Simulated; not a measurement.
# Pd4In4Ca4, a composed functional +U: a self-consistent calculation at fixed positions

Program: an electronic-structure code (development build), plane waves with its own PAW datasets. The cell is a known structure type with other elements put in, then strained and with its atoms displaced. It was generated, and needn't be a real material.

## Input

Lengths are in Å, energies in eV and positions fractional. Keys for the starting density, mixing and convergence are left out.

```yaml
crystal:
  lattice:
    - [7.290098, 0.052874, 0.048691]
    - [0.031753, 4.375224, -0.005204]
    - [0.055887, -0.009947, 8.280421]
  atoms:
    - { symbol: Pd, position: [0.272303, 0.274242, 0.342575] }
    - { symbol: Pd, position: [0.176606, 0.742817, 0.908615] }
    - { symbol: Pd, position: [0.76015, 0.203993, 0.139043] }
    - { symbol: Pd, position: [0.743536, 0.7493, 0.630565] }
    - { symbol: In, position: [0.164759, 0.245069, 0.051252] }
    - { symbol: In, position: [0.36585, 0.763543, 0.551854] }
    - { symbol: In, position: [0.606353, 0.241523, 0.473722] }
    - { symbol: In, position: [0.878139, 0.765888, 0.943837] }
    - { symbol: Ca, position: [0.038814, 0.228276, 0.637469] }
    - { symbol: Ca, position: [0.489683, 0.738499, 0.181659] }
    - { symbol: Ca, position: [0.539838, 0.267907, 0.845137] }
    - { symbol: Ca, position: [0.95648, 0.782575, 0.325956] }
kpoints:
  mp_grid: { grid: [3, 4, 2], shift: [0.0, 0.5, 0.5] }
magnetization:
  spin_polarized: false
scf:
  occupations: { method: fermi_dirac, width: 0.0478 }
  lower_state_search: "off"
hamiltonian:
  pseudopotentials: { kind: paw }
  xc: { exchange: { slater: 0.63, rpbe: 0.37 }, correlation: pbe }
  hubbard:
    projectors: all-electron-ortho-atomic
    sites: [{ species: Pd, l: d, u_eff: 2.29 }]
basis:
  ecutwfc: 420
```

## Result

- Free energy: -56470.8240 eV per cell, -4705.9020 eV per atom (its zero depends on the PAW datasets)
- Energy extrapolated to zero smearing: -56470.8046 eV per cell
- Valence electrons: 164
- k-points at the start of the run: 12
- Spin: not polarised

Electrons near each atom are the smooth valence density's integral over a sphere (radii in Å: Pd 1.40, In 1.40, Ca 1.40). The spheres may overlap, only waves up to 11 Å⁻¹ are summed, and the values aren't ionic charges.

| Atom | Electrons |
|---|---|
| Pd 1 | 17.42 |
| Pd 2 | 17.73 |
| Pd 3 | 17.35 |
| Pd 4 | 17.36 |
| In 5 | 11.75 |
| In 6 | 11.55 |
| In 7 | 11.63 |
| In 8 | 11.89 |
| Ca 9 | 8.45 |
| Ca 10 | 8.51 |
| Ca 11 | 8.44 |
| Ca 12 | 8.48 |

Eigenvalues of the Hubbard occupation matrices (for one spin):

- Pd 1 4d: 0.95 0.95 0.96 0.97 0.98
- Pd 2 4d: 0.94 0.95 0.96 0.97 0.97
- Pd 3 4d: 0.95 0.95 0.96 0.97 0.98
- Pd 4 4d: 0.95 0.95 0.96 0.97 0.97

Long-wave Fourier components of the smooth valence density, as its integral over the cell times exp(-iG·r), in electrons:

| h k l | d, Å | Re | Im |
|---|---|---|---|
| 0 0 1 | 8.280 | 2.49 | -5.28 |
| 1 0 0 | 7.289 | 2.63 | 0.29 |
| 1 0 1 | 5.508 | 14.1 | 0.90 |
| 1 0 -1 | 5.435 | 24.9 | -7.85 |
| 0 1 0 | 4.375 | 5.01 | 0.66 |
| 0 0 2 | 4.140 | 15.7 | -4.46 |
| 0 1 -1 | 3.872 | 28.3 | 3.73 |
| 0 1 1 | 3.864 | -25.7 | -0.20 |
| 1 1 0 | 3.775 | -1.15 | 15.7 |
| 1 -1 0 | 3.727 | 8.09 | -2.64 |
| 2 0 0 | 3.644 | -27.2 | -7.09 |
| 1 0 2 | 3.621 | 32.6 | -1.35 |
| 1 0 -2 | 3.579 | -28.0 | -9.48 |
| 1 1 1 | 3.441 | 14.9 | 8.11 |

This state isn't known to be the ground state.
